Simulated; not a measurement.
# Sc10Pb6, a composed functional: a self-consistent calculation at fixed positions

Program: an electronic-structure code (development build), plane waves with its own PAW datasets. The cell is a slab in vacuum. It was generated, and needn't be a real material.

## Input

Lengths are in Å, energies in eV and positions fractional. Keys for the starting density, mixing and convergence are left out.

```yaml
crystal:
  lattice:
    - [8.203689, 0.0, 0.0]
    - [0.003217, 5.968721, 0.0]
    - [0.0, 0.0, 18.679536]
  atoms:
    - { symbol: Sc, position: [0.257417, 0.01526, 0.317445] }
    - { symbol: Sc, position: [0.248392, 0.470953, 0.060617] }
    - { symbol: Sc, position: [0.238848, 0.988739, 0.063252] }
    - { symbol: Sc, position: [0.285609, 0.479068, 0.30409] }
    - { symbol: Pb, position: [0.939181, 0.239715, 0.031088] }
    - { symbol: Pb, position: [0.57012, 0.777129, 0.0405] }
    - { symbol: Pb, position: [0.355371, 0.255933, 0.184275] }
    - { symbol: Pb, position: [0.554027, 0.769443, 0.338131] }
    - { symbol: Pb, position: [0.946471, 0.241101, 0.344131] }
    - { symbol: Pb, position: [0.161541, 0.730728, 0.19904] }
    - { symbol: Sc, position: [0.615227, 0.25153, 0.282883] }
    - { symbol: Sc, position: [0.86582, 0.743403, 0.274136] }
    - { symbol: Sc, position: [0.977947, 0.262976, 0.190314] }
    - { symbol: Sc, position: [0.883326, 0.75068, 0.091749] }
    - { symbol: Sc, position: [0.636186, 0.238296, 0.095226] }
    - { symbol: Sc, position: [0.514055, 0.749381, 0.191844] }
kpoints:
  mp_grid: { grid: [3, 3, 1], shift: [0.5, 0.0, 0.0] }
magnetization:
  spin_polarized: false
scf:
  occupations: { method: fermi_dirac, width: 0.0828 }
  lower_state_search: "off"
hamiltonian:
  pseudopotentials: { kind: paw }
  xc: { exchange: { rpbe: 0.35, slater: 0.65 }, correlation: pbe }
basis:
  ecutwfc: 420
```

## Result

- Free energy: -90831.1286 eV per cell, -5676.9455 eV per atom (its zero depends on the PAW datasets)
- Energy extrapolated to zero smearing: -90830.9665 eV per cell
- Valence electrons: 194
- k-points at the start of the run: 5
- Spin: not polarised

Electrons near each atom are the smooth valence density's integral over a sphere (radii in Å: Sc 1.40, Pb 1.40). The spheres may overlap, only waves up to 11 Å⁻¹ are summed, and the values aren't ionic charges.

| Atom | Electrons |
|---|---|
| Sc 1 | 9.59 |
| Sc 2 | 9.55 |
| Sc 3 | 9.55 |
| Sc 4 | 9.76 |
| Pb 5 | 12.23 |
| Pb 6 | 12.22 |
| Pb 7 | 12.45 |
| Pb 8 | 12.29 |
| Pb 9 | 12.17 |
| Pb 10 | 12.40 |
| Sc 11 | 9.46 |
| Sc 12 | 9.42 |
| Sc 13 | 9.43 |
| Sc 14 | 9.43 |
| Sc 15 | 9.46 |
| Sc 16 | 9.54 |

Long-wave Fourier components of the smooth valence density, as its integral over the cell times exp(-iG·r), in electrons:

| h k l | d, Å | Re | Im |
|---|---|---|---|
| 0 0 1 | 18.680 | 55.6 | -136 |
| 0 0 2 | 9.340 | -33.2 | -30.8 |
| 1 0 0 | 8.204 | -2.75 | -11.1 |
| 1 0 1 | 7.511 | -9.78 | 1.35 |
| 1 0 -1 | 7.511 | 14.0 | -7.23 |
| 0 0 3 | 6.226 | 34.1 | -11.0 |
| 1 0 2 | 6.164 | -2.09 | 10.2 |
| 1 0 -2 | 6.164 | 12.5 | 11.9 |
| 0 1 0 | 5.969 | 2.63 | -3.42 |
| 0 1 1 | 5.686 | -0.52 | -0.33 |
| 0 1 -1 | 5.686 | 1.93 | -0.71 |
| 0 1 2 | 5.029 | 6.24 | 0.12 |
| 0 1 -2 | 5.029 | 3.52 | -4.21 |
| 1 0 3 | 4.960 | 6.41 | 7.65 |

This state isn't known to be the ground state.
